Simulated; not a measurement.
# S4Fe2Rb2, r2SCAN with spin-orbit coupling: a self-consistent calculation at fixed positions

Program: an electronic-structure code (development build), plane waves with its own PAW datasets. The cell is a crystal's, with a point defect. It was generated, and needn't be a real material.

## Input

Lengths are in Å, energies in eV and positions fractional. Keys for the starting density, mixing and convergence are left out.

```yaml
crystal:
  lattice:
    - [3.799534, 5.838717, 0.021921]
    - [3.659347, -5.752358, -0.036394]
    - [2.110626, -0.00072, -5.073105]
  atoms:
    - { symbol: S, position: [0.011326, 0.980994, 0.733793] }
    - { symbol: Fe, position: [0.99325, 0.943766, 0.266179], spin: 4, spin_axis: [0.88661, -0.12013, 0.44664] }
    - { symbol: Rb, position: [0.319677, 0.64696, 0.749298] }
    - { symbol: Rb, position: [0.602036, 0.367542, 0.237687] }
    - { symbol: S, position: [0.280827, 0.132935, 0.968463] }
    - { symbol: S, position: [0.96925, 0.669202, 0.590383] }
    - { symbol: S, position: [0.676128, 0.888966, 0.133096] }
    - { symbol: Fe, position: [0.074895, 0.355023, 0.391751], spin: 4, spin_axis: [0.88661, -0.12013, 0.44664] }
kpoints:
  mp_grid: { grid: [3, 3, 4], shift: [0.5, 0.5, 0.5] }
magnetization:
  noncollinear: true
  spin_orbit: true
scf:
  occupations: { method: fermi_dirac }
hamiltonian:
  pseudopotentials: { kind: paw_fr }
  xc: r2scan
basis:
  ecutwfc: 500
```

## Result

- Free energy: -19139.3535 eV per cell, -2392.4192 eV per atom (its zero depends on the PAW datasets)
- Energy extrapolated to zero smearing: -19139.3240 eV per cell
- Valence electrons: 74
- k-points at the start of the run: 36
- Spin: spinor wavefunctions
- Total spin moment of the cell: about (5.4, -0.7, 2.7) μB

Electrons near each atom are the smooth valence density's integral over a sphere (radii in Å: S 1.32, Fe 1.40, Rb 1.40). The spheres may overlap, only waves up to 11 Å⁻¹ are summed, and the values aren't ionic charges. The spin moments are the program's own, under a smooth weight round each atom that overlaps its neighbours', so an atom can show some of a neighbour's spin and they needn't add up to the total.

| Atom | Electrons | Spin moment (x, y, z), μB |
|---|---|---|
| S 1 | 5.17 | -0.21, 0.03, -0.11 |
| Fe 2 | 15.87 | 2.62, -0.35, 1.32 |
| Rb 3 | 7.51 | 0.00, 0.00, 0.00 |
| Rb 4 | 7.48 | -0.01, 0.00, 0.00 |
| S 5 | 5.52 | 0.11, -0.01, 0.06 |
| S 6 | 5.39 | 0.07, -0.01, 0.03 |
| S 7 | 5.21 | -0.09, 0.01, -0.05 |
| Fe 8 | 14.87 | 2.70, -0.37, 1.36 |

Long-wave Fourier components of the smooth valence density, as its integral over the cell times exp(-iG·r), in electrons:

| h k l | d, Å | Re | Im |
|---|---|---|---|
| 1 0 0 | 5.983 | 25.0 | -7.86 |
| 0 1 0 | 5.850 | 5.22 | -1.60 |
| 1 -1 0 | 5.794 | 15.6 | 4.25 |
| 0 0 1 | 5.069 | -8.44 | -18.3 |
| 1 0 1 | 4.711 | -7.79 | -8.23 |
| 0 1 1 | 4.680 | -0.04 | -3.10 |
| 1 -1 -1 | 3.834 | 4.28 | 3.81 |
| 1 -1 1 | 3.796 | 3.62 | -18.2 |
| 1 1 1 | 3.554 | 5.43 | 0.18 |
| 1 1 0 | 3.440 | 5.04 | 3.50 |
| 2 -1 0 | 3.406 | 18.8 | 6.62 |
| 1 0 -1 | 3.359 | -21.2 | 14.2 |
| 1 -2 0 | 3.332 | 15.4 | -10.6 |
| 0 1 -1 | 3.322 | 17.8 | 9.01 |

This state isn't known to be the ground state.
